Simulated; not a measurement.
# Ni, PBE: a self-consistent calculation at fixed positions

Program: an electronic-structure code (development build), plane waves with its own PAW datasets. The system is an isolated atom, molecule or cluster in a periodic box.

## Input

Lengths are in Å, energies in eV and positions fractional. Keys for the starting density, mixing and convergence are left out.

```yaml
crystal:
  lattice:
    - [9.542244, 0.0, 0.0]
    - [0.0, 5.698717, 0.0]
    - [0.0, 0.0, 6.065693]
  atoms:
    - { symbol: Ni, position: [0.45201, 0.230529, 0.045848] }
kpoints:
  mp_grid: { grid: [1, 1, 1], shift: [0.0, 0.0, 0.0] }
magnetization:
  spin_polarized: false
scf:
  occupations: { method: fermi_dirac }
  lower_state_search: "off"
hamiltonian:
  pseudopotentials: { kind: paw }
  xc: pbe
basis:
  ecutwfc: 420
```

## Result

- Free energy: -5834.9218 eV per cell, -5834.9218 eV per atom (its zero depends on the PAW datasets)
- Energy extrapolated to zero smearing: -5834.6835 eV per cell
- Valence electrons: 18
- k-points at the start of the run: 1
- Spin: not polarised

Electrons near each atom are the smooth valence density's integral over a sphere (radii in Å: Ni 1.38). The spheres may overlap, only waves up to 11 Å⁻¹ are summed, and the values aren't ionic charges.

| Atom | Electrons |
|---|---|
| Ni 1 | 16.78 |

Long-wave Fourier components of the smooth valence density, as its integral over the cell times exp(-iG·r), in electrons:

| h k l | d, Å | Re | Im |
|---|---|---|---|
| 1 0 0 | 9.542 | -16.6 | -5.16 |
| 0 0 1 | 6.066 | 15.8 | -4.69 |
| 0 1 0 | 5.699 | 1.99 | -16.2 |
| 1 0 1 | 5.119 | -16.0 | -0.22 |
| 1 0 -1 | 5.119 | -13.3 | -8.92 |
| 1 1 0 | 4.893 | -6.53 | 14.5 |
| 1 -1 0 | 4.893 | 2.83 | -15.6 |
| 2 0 0 | 4.771 | 13.1 | 8.99 |
| 0 1 1 | 4.153 | -2.51 | -15.0 |
| 0 1 -1 | 4.153 | 6.08 | -14.0 |
| 1 1 1 | 3.808 | -2.01 | 14.7 |
| 1 1 -1 | 3.808 | -9.71 | 11.3 |
| 1 -1 1 | 3.808 | -1.62 | -14.8 |
| 1 -1 -1 | 3.808 | 6.69 | -13.3 |

This state isn't known to be the ground state.
